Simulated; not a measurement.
# AuLu, PBE: a self-consistent calculation at fixed positions

Program: an electronic-structure code (development build), plane waves with its own PAW datasets. The cell is a known structure type with other elements put in, then strained and with its atoms displaced. It was generated, and needn't be a real material.

## Input

Lengths are in Å, energies in eV and positions fractional. Keys for the starting density, mixing and convergence are left out.

```yaml
crystal:
  lattice:
    - [3.442607, 0.003171, 0.007159]
    - [0.003171, 3.435515, 0.016001]
    - [0.007159, 0.016001, 3.46721]
  atoms:
    - { symbol: Au, position: [0.987104, 0.98376, 0.031044] }
    - { symbol: Lu, position: [0.524307, 0.479446, 0.492656] }
kpoints:
  mp_grid: { grid: [5, 5, 5], shift: [0.0, 0.0, 0.5] }
magnetization:
  spin_polarized: false
scf:
  occupations: { method: fermi_dirac, width: 0.0254 }
  lower_state_search: "off"
hamiltonian:
  pseudopotentials: { kind: paw }
  xc: pbe
basis:
  ecutwfc: 420
```

## Result

- Free energy: -27883.3541 eV per cell, -13941.6771 eV per atom (its zero depends on the PAW datasets)
- Energy extrapolated to zero smearing: -27883.3524 eV per cell
- Valence electrons: 44
- k-points at the start of the run: 63
- Spin: not polarised

Electrons near each atom are the smooth valence density's integral over a sphere (radii in Å: Au 1.40, Lu 1.40). The spheres may overlap, only waves up to 11 Å⁻¹ are summed, and the values aren't ionic charges.

| Atom | Electrons |
|---|---|
| Au 1 | 18.00 |
| Lu 2 | 22.95 |

Long-wave Fourier components of the smooth valence density, as its integral over the cell times exp(-iG·r), in electrons:

| h k l | d, Å | Re | Im |
|---|---|---|---|
| 0 0 1 | 3.467 | -5.61 | -3.43 |
| 1 0 0 | 3.443 | -5.22 | 3.90 |
| 0 1 0 | 3.435 | -5.31 | -1.05 |
| 0 1 1 | 2.452 | 24.1 | 1.73 |
| 1 0 1 | 2.448 | 24.2 | -2.66 |
| 1 0 -1 | 2.438 | 23.6 | -0.39 |
| 1 1 0 | 2.434 | 24.1 | 1.35 |
| 1 -1 0 | 2.429 | 23.6 | -4.33 |
| 0 1 -1 | 2.429 | 23.7 | 3.97 |
| 1 1 1 | 2.001 | -5.67 | -0.37 |
| 1 -1 -1 | 1.993 | -5.11 | 5.24 |
| 1 -1 1 | 1.986 | -5.48 | 1.46 |
| 1 1 -1 | 1.983 | -6.12 | 3.39 |
| 0 0 2 | 1.734 | 15.5 | -1.06 |

This state isn't known to be the ground state.
